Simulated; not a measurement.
# CeC2, a composed functional: a self-consistent calculation at fixed positions

Program: an electronic-structure code (development build), plane waves with its own PAW datasets. The cell is strained, with displaced atoms. It was generated, and needn't be a real material.

## Input

Lengths are in Å, energies in eV and positions fractional. Keys for the starting density, mixing and convergence are left out.

```yaml
crystal:
  lattice:
    - [-0.004624, 3.843353, -0.001424]
    - [3.797261, -0.004624, 0.031111]
    - [1.870317, 1.920555, -3.160566]
  atoms:
    - { symbol: Ce, position: [0.002084, 0.998955, 0.00626] }
    - { symbol: C, position: [0.413219, 0.39356, 0.197249] }
    - { symbol: C, position: [0.598147, 0.598367, 0.80681] }
kpoints:
  mp_grid: { grid: [6, 6, 6], shift: [0.0, 0.0, 0.5] }
magnetization:
  spin_polarized: false
scf:
  occupations: { method: fermi_dirac }
  lower_state_search: "off"
hamiltonian:
  pseudopotentials: { kind: paw }
  xc: { exchange: slater, correlation: pbe }
basis:
  ecutwfc: 420
```

## Result

- Free energy: -6807.4084 eV per cell, -2269.1361 eV per atom (its zero depends on the PAW datasets)
- Energy extrapolated to zero smearing: -6807.3335 eV per cell
- Valence electrons: 20
- k-points at the start of the run: 108
- Spin: not polarised

Electrons near each atom are the smooth valence density's integral over a sphere (radii in Å: Ce 1.40, C 1.06). The spheres may overlap, only waves up to 11 Å⁻¹ are summed, and the values aren't ionic charges.

| Atom | Electrons |
|---|---|
| Ce 1 | 9.29 |
| C 2 | 4.28 |
| C 3 | 4.28 |

Long-wave Fourier components of the smooth valence density, as its integral over the cell times exp(-iG·r), in electrons:

| h k l | d, Å | Re | Im |
|---|---|---|---|
| 1 0 1 | 3.289 | 1.18 | -0.08 |
| 1 0 0 | 3.287 | 0.98 | 0.08 |
| 0 1 0 | 3.283 | 1.17 | -0.07 |
| 0 1 1 | 3.236 | 0.92 | -0.22 |
| 0 0 1 | 3.175 | 6.39 | -0.21 |
| 1 -1 0 | 2.704 | 7.88 | -0.33 |
| 1 1 1 | 2.698 | 7.86 | -0.27 |
| 1 -1 1 | 2.071 | 2.47 | -0.16 |
| 1 1 0 | 2.067 | 2.62 | -0.02 |
| 1 -1 -1 | 2.046 | 2.69 | -0.02 |
| 1 1 2 | 2.045 | 2.52 | -0.17 |
| 2 0 1 | 1.922 | 3.43 | -0.27 |
| 0 2 1 | 1.898 | 3.30 | 0.05 |
| 0 1 -1 | 1.862 | 1.45 | 0.06 |

This state isn't known to be the ground state.
